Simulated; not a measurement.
# Be2, PBE: a self-consistent calculation at fixed positions

Program: an electronic-structure code (development build), plane waves with its own PAW datasets. The cell is a known structure type with other elements put in, at an estimated volume. It was generated, and needn't be a real material.

## Input

Lengths are in Å, energies in eV and positions fractional. Keys for the starting density, mixing and convergence are left out.

```yaml
crystal:
  lattice:
    - [2.210399, 0.0, 0.0]
    - [-1.1052, 1.914264, 0.0]
    - [0.0, 0.0, 4.103294]
  atoms:
    - { symbol: Be, position: [0.33333, 0.66667, 0.25] }
    - { symbol: Be, position: [0.66666, 0.33333, 0.75] }
kpoints:
  mp_grid: { grid: [9, 9, 5], shift: [0.0, 0.0, 0.0] }
magnetization:
  spin_polarized: false
scf:
  occupations: { method: gaussian, width: 0.0285 }
  lower_state_search: "off"
hamiltonian:
  pseudopotentials: { kind: paw }
  xc: pbe
basis:
  ecutwfc: 420
```

## Result

- Free energy: -185.2493 eV per cell, -92.6246 eV per atom (its zero depends on the PAW datasets)
- Energy extrapolated to zero smearing: -185.2489 eV per cell
- Valence electrons: 4
- k-points at the start of the run: 36
- Spin: not polarised

Electrons near each atom are the smooth valence density's integral over a sphere (radii in Å: Be 1.31). The spheres may overlap, only waves up to 11 Å⁻¹ are summed, and the values aren't ionic charges.

| Atom | Electrons |
|---|---|
| Be 1 | 2.20 |
| Be 2 | 2.20 |

Long-wave Fourier components of the smooth valence density, as its integral over the cell times exp(-iG·r), in electrons:

| h k l | d, Å | Re | Im |
|---|---|---|---|
| 0 0 2 | 2.052 | -0.23 | 0.00 |
| 0 1 1 | 1.735 | -0.10 | 0.00 |
| 0 1 -1 | 1.735 | 0.10 | 0.00 |
| 1 0 1 | 1.735 | 0.10 | 0.00 |
| 1 0 -1 | 1.735 | -0.10 | 0.00 |
| 1 -1 1 | 1.735 | -0.10 | 0.00 |
| 1 -1 -1 | 1.735 | 0.10 | 0.00 |
| 0 1 2 | 1.400 | -0.04 | 0.00 |
| 0 1 -2 | 1.400 | -0.04 | 0.00 |
| 1 0 2 | 1.400 | -0.04 | 0.00 |
| 1 0 -2 | 1.400 | -0.04 | 0.00 |
| 1 -1 2 | 1.400 | -0.04 | 0.00 |
| 1 -1 -2 | 1.400 | -0.04 | 0.00 |
| 0 1 3 | 1.113 | 0.04 | 0.00 |

This state isn't known to be the ground state.
